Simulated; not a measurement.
# F2S2Pr2, PBE: a self-consistent calculation at fixed positions

Program: an electronic-structure code (development build), plane waves with its own PAW datasets. The cell is strained, with displaced atoms. It was generated, and needn't be a real material.

## Input

Lengths are in Å, energies in eV and positions fractional. Keys for the starting density, mixing and convergence are left out.

```yaml
crystal:
  lattice:
    - [3.816147, 0.058714, -0.068634]
    - [0.058714, 4.069495, -0.017749]
    - [-0.119981, -0.031028, 6.768552]
  atoms:
    - { symbol: F, position: [0.759593, 0.243302, 0.000532] }
    - { symbol: F, position: [0.229356, 0.744193, 0.003146] }
    - { symbol: S, position: [0.255327, 0.264386, 0.659424] }
    - { symbol: S, position: [0.770547, 0.729123, 0.353783] }
    - { symbol: Pr, position: [0.260695, 0.255465, 0.245281], spin: 2.0 }
    - { symbol: Pr, position: [0.75432, 0.755455, 0.766256], spin: 2.0 }
kpoints:
  mp_grid: { grid: [5, 5, 3], shift: [0.5, 0.0, 0.0] }
magnetization:
  spin_polarized: true
scf:
  occupations: { method: fermi_dirac, width: 0.0118 }
hamiltonian:
  pseudopotentials: { kind: paw }
  xc: pbe
basis:
  ecutwfc: 420
```

## Result

- Free energy: -17301.8632 eV per cell, -2883.6439 eV per atom (its zero depends on the PAW datasets)
- Energy extrapolated to zero smearing: -17301.8632 eV per cell
- Valence electrons: 52
- k-points at the start of the run: 38
- Spin: collinear
- Total spin moment of the cell: about 4.0 μB

Electrons near each atom are the smooth valence density's integral over a sphere (radii in Å: F 0.96, S 1.32, Pr 1.40). The spheres may overlap, only waves up to 11 Å⁻¹ are summed, and the values aren't ionic charges. The spin moments are the program's own, from other spheres that don't overlap.

| Atom | Electrons | Spin moment, μB |
|---|---|---|
| F 1 | 6.72 | -0.01 |
| F 2 | 6.72 | -0.01 |
| S 3 | 5.46 | -0.05 |
| S 4 | 5.46 | -0.05 |
| Pr 5 | 10.38 | 1.93 |
| Pr 6 | 10.39 | 1.90 |

Long-wave Fourier components of the smooth valence density, as its integral over the cell times exp(-iG·r), in electrons:

| h k l | d, Å | Re | Im |
|---|---|---|---|
| 0 0 1 | 6.765 | 8.79 | 0.05 |
| 0 1 0 | 4.068 | -0.86 | -0.02 |
| 1 0 0 | 3.813 | 1.20 | 0.03 |
| 0 1 -1 | 3.499 | 8.40 | -0.30 |
| 0 1 1 | 3.474 | -7.36 | 0.84 |
| 0 0 2 | 3.383 | -3.58 | 0.85 |
| 1 0 -1 | 3.373 | 8.75 | 0.14 |
| 1 0 1 | 3.272 | -6.67 | 0.47 |
| 1 1 0 | 2.824 | -4.56 | 1.92 |
| 1 -1 0 | 2.742 | 3.92 | -0.54 |
| 1 1 -1 | 2.636 | 11.9 | 0.86 |
| 0 1 -2 | 2.611 | 4.97 | 0.45 |
| 0 1 2 | 2.591 | -4.49 | 0.34 |
| 1 1 1 | 2.577 | 11.6 | 0.47 |

This state isn't known to be the ground state. An open f shell has many self-consistent states, and a run often ends in a higher one.
